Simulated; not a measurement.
# Sn2As2, r2SCAN: a self-consistent calculation at fixed positions

Program: an electronic-structure code (development build), plane waves with its own PAW datasets. The cell is strained, with displaced atoms. It was generated, and needn't be a real material.

## Input

Lengths are in Å, energies in eV and positions fractional. Keys for the starting density, mixing and convergence are left out.

```yaml
crystal:
  lattice:
    - [-2.813347, 0.051182, 2.826836]
    - [2.861623, -0.013964, 2.875112]
    - [-0.065146, 5.887353, 0.037218]
  atoms:
    - { symbol: Sn, position: [0.993247, 0.991431, 0.027531] }
    - { symbol: Sn, position: [0.458883, 0.489713, 0.488333] }
    - { symbol: As, position: [0.026503, 0.994799, 0.512157] }
    - { symbol: As, position: [0.474232, 0.520285, 0.960613] }
kpoints:
  mp_grid: { grid: [5, 5, 3], shift: [0.5, 0.5, 0.0] }
magnetization:
  spin_polarized: false
scf:
  occupations: { method: fermi_dirac }
  lower_state_search: "off"
hamiltonian:
  pseudopotentials: { kind: paw }
  xc: r2scan
basis:
  ecutwfc: 500
```

## Result

- Free energy: -21806.4196 eV per cell, -5451.6049 eV per atom (its zero depends on the PAW datasets)
- Energy extrapolated to zero smearing: -21806.3873 eV per cell
- Valence electrons: 58
- k-points at the start of the run: 38
- Spin: not polarised

Electrons near each atom are the smooth valence density's integral over a sphere (radii in Å: Sn 1.40, As 1.40). The spheres may overlap, only waves up to 11 Å⁻¹ are summed, and the values aren't ionic charges.

| Atom | Electrons |
|---|---|
| Sn 1 | 12.13 |
| Sn 2 | 12.20 |
| As 3 | 14.09 |
| As 4 | 14.05 |

Long-wave Fourier components of the smooth valence density, as its integral over the cell times exp(-iG·r), in electrons:

| h k l | d, Å | Re | Im |
|---|---|---|---|
| 0 0 1 | 5.886 | -0.51 | 1.38 |
| 0 1 0 | 4.056 | 0.09 | 1.78 |
| 1 0 0 | 3.987 | 0.30 | -5.94 |
| 0 1 -1 | 3.351 | -3.27 | 4.69 |
| 1 0 1 | 3.340 | -3.19 | 0.03 |
| 0 1 1 | 3.329 | -3.92 | -0.65 |
| 1 0 -1 | 3.263 | -4.11 | 5.31 |
| 0 0 2 | 2.943 | 34.0 | 1.68 |
| 1 1 0 | 2.850 | 34.5 | 2.23 |
| 1 -1 0 | 2.837 | 34.1 | 2.25 |
| 1 1 1 | 2.579 | 0.35 | 1.12 |
| 1 -1 1 | 2.578 | -0.82 | 3.91 |
| 1 1 -1 | 2.552 | -0.23 | -1.22 |
| 1 -1 -1 | 2.533 | 0.01 | 1.77 |

This state isn't known to be the ground state.
